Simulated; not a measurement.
# Se3Si4Hf4, PBE: a self-consistent calculation at fixed positions

Program: an electronic-structure code (development build), plane waves with its own PAW datasets. The cell is a crystal's, with a point defect. It was generated, and needn't be a real material.

## Input

Lengths are in Å, energies in eV and positions fractional. Keys for the starting density, mixing and convergence are left out.

```yaml
crystal:
  lattice:
    - [7.226781, -0.024948, 0.005952]
    - [-0.012474, 3.634117, -0.012989]
    - [0.006613, -0.028863, 8.014361]
  atoms:
    - { symbol: Se, position: [0.493654, 0.540821, 0.605213] }
    - { symbol: Se, position: [0.264519, 0.023506, 0.382005] }
    - { symbol: Se, position: [0.742806, 0.018431, 0.397554] }
    - { symbol: Si, position: [0.984006, 0.013397, 0.019384] }
    - { symbol: Si, position: [0.510207, 0.998061, 0.000616] }
    - { symbol: Si, position: [0.259659, 0.480439, 0.995473] }
    - { symbol: Si, position: [0.736611, 0.513147, 0.003814] }
    - { symbol: Hf, position: [0.016877, 0.44473, 0.272054] }
    - { symbol: Hf, position: [0.511872, 0.523107, 0.267314] }
    - { symbol: Hf, position: [0.260837, 0.008291, 0.731143] }
    - { symbol: Hf, position: [0.768076, 0.012553, 0.750103] }
kpoints:
  mp_grid: { grid: [3, 5, 3], shift: [0.5, 0.5, 0.0] }
magnetization:
  spin_polarized: false
scf:
  occupations: { method: fermi_dirac }
  lower_state_search: "off"
hamiltonian:
  pseudopotentials: { kind: paw }
  xc: pbe
basis:
  ecutwfc: 420
```

## Result

- Free energy: -81843.1294 eV per cell, -7440.2845 eV per atom (its zero depends on the PAW datasets)
- Energy extrapolated to zero smearing: -81843.0731 eV per cell
- Valence electrons: 168
- k-points at the start of the run: 23
- Spin: not polarised

Electrons near each atom are the smooth valence density's integral over a sphere (radii in Å: Se 1.40, Si 1.40, Hf 1.40). The spheres may overlap, only waves up to 11 Å⁻¹ are summed, and the values aren't ionic charges.

| Atom | Electrons |
|---|---|
| Se 1 | 15.29 |
| Se 2 | 15.34 |
| Se 3 | 15.26 |
| Si 4 | 3.53 |
| Si 5 | 3.65 |
| Si 6 | 3.46 |
| Si 7 | 3.70 |
| Hf 8 | 24.05 |
| Hf 9 | 24.19 |
| Hf 10 | 23.94 |
| Hf 11 | 23.92 |

Long-wave Fourier components of the smooth valence density, as its integral over the cell times exp(-iG·r), in electrons:

| h k l | d, Å | Re | Im |
|---|---|---|---|
| 0 0 1 | 8.014 | -30.2 | -10.1 |
| 1 0 0 | 7.227 | -16.3 | -0.86 |
| 1 0 1 | 5.371 | 10.3 | -3.63 |
| 1 0 -1 | 5.363 | 12.8 | 9.22 |
| 0 0 2 | 4.007 | -63.8 | 17.2 |
| 0 1 0 | 3.634 | 13.5 | -6.68 |
| 2 0 0 | 3.613 | -11.7 | 2.13 |
| 1 0 2 | 3.507 | -8.18 | 13.5 |
| 1 0 -2 | 3.502 | 0.13 | -8.39 |
| 0 1 -1 | 3.319 | -1.59 | -49.9 |
| 0 1 1 | 3.301 | -11.5 | 50.7 |
| 2 0 1 | 3.296 | -6.88 | -51.3 |
| 2 0 -1 | 3.292 | 19.1 | 49.6 |
| 1 -1 0 | 3.256 | 12.4 | 12.9 |

This state isn't known to be the ground state.
